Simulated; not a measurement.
# Zn4Si2O8, a composed functional: a self-consistent calculation at fixed positions

Program: an electronic-structure code (development build), plane waves with its own PAW datasets. The cell is a slab in vacuum. It was generated, and needn't be a real material.

## Input

Lengths are in Å, energies in eV and positions fractional. Keys for the starting density, mixing and convergence are left out.

```yaml
crystal:
  lattice:
    - [5.899062, 0.0, 0.0]
    - [1.869223, 5.636415, 0.0]
    - [0.0, 0.0, 12.169232]
  atoms:
    - { symbol: Zn, position: [0.120437, 0.642269, 0.237047] }
    - { symbol: Zn, position: [0.632509, 0.996779, 0.371578] }
    - { symbol: Zn, position: [0.450843, 0.96844, 0.109222] }
    - { symbol: Zn, position: [0.694901, 0.394633, 0.168981] }
    - { symbol: Si, position: [0.969307, 0.977134, 0.02149] }
    - { symbol: Si, position: [0.104946, 0.137235, 0.318349] }
    - { symbol: O, position: [0.435835, 0.499184, 0.288931] }
    - { symbol: O, position: [0.091329, 0.714535, 0.074714] }
    - { symbol: O, position: [0.150315, 0.12822, 0.043982] }
    - { symbol: O, position: [0.711828, 0.109224, 0.081278] }
    - { symbol: O, position: [0.940648, 0.961356, 0.298781] }
    - { symbol: O, position: [0.972103, 0.385503, 0.263571] }
    - { symbol: O, position: [0.613385, 0.638771, 0.055408] }
    - { symbol: O, position: [0.358925, 0.018455, 0.270733] }
kpoints:
  mp_grid: { grid: [3, 3, 1], shift: [0.0, 0.5, 0.0] }
magnetization:
  spin_polarized: false
scf:
  occupations: { method: fermi_dirac, width: 0.0497 }
  lower_state_search: "off"
hamiltonian:
  pseudopotentials: { kind: paw }
  xc: { exchange: { rpw86: 0.23, rpbe: 0.77 }, correlation: pbesol }
basis:
  ecutwfc: 420
```

## Result

- Free energy: -19196.4320 eV per cell, -1371.1737 eV per atom (its zero depends on the PAW datasets)
- Energy extrapolated to zero smearing: -19196.4048 eV per cell
- Valence electrons: 104
- k-points at the start of the run: 5
- Spin: not polarised

Electrons near each atom are the smooth valence density's integral over a sphere (radii in Å: Zn 1.40, Si 1.40, O 0.95). The spheres may overlap, only waves up to 11 Å⁻¹ are summed, and the values aren't ionic charges.

| Atom | Electrons |
|---|---|
| Zn 1 | 11.69 |
| Zn 2 | 11.08 |
| Zn 3 | 11.68 |
| Zn 4 | 11.64 |
| Si 5 | 5.94 |
| Si 6 | 6.51 |
| O 7 | 5.52 |
| O 8 | 5.71 |
| O 9 | 5.77 |
| O 10 | 5.81 |
| O 11 | 5.80 |
| O 12 | 5.85 |
| O 13 | 5.46 |
| O 14 | 5.87 |

Long-wave Fourier components of the smooth valence density, as its integral over the cell times exp(-iG·r), in electrons:

| h k l | d, Å | Re | Im |
|---|---|---|---|
| 0 0 1 | 12.169 | 27.1 | -73.7 |
| 0 0 2 | 6.085 | -18.8 | -17.0 |
| 0 1 0 | 5.636 | 14.1 | 1.57 |
| 1 0 0 | 5.599 | -4.28 | 3.91 |
| 0 1 1 | 5.114 | 0.55 | -2.34 |
| 0 1 -1 | 5.114 | -0.28 | 6.26 |
| 1 0 1 | 5.087 | 0.90 | 0.97 |
| 1 0 -1 | 5.087 | -1.97 | -3.02 |
| 1 1 0 | 4.799 | 1.14 | 1.98 |
| 1 1 1 | 4.464 | 8.87 | -12.8 |
| 1 1 -1 | 4.464 | 0.51 | -9.32 |
| 0 1 2 | 4.135 | 14.4 | 8.09 |
| 0 1 -2 | 4.135 | 12.5 | -5.41 |
| 1 0 2 | 4.120 | -5.50 | 8.57 |

This state isn't known to be the ground state.
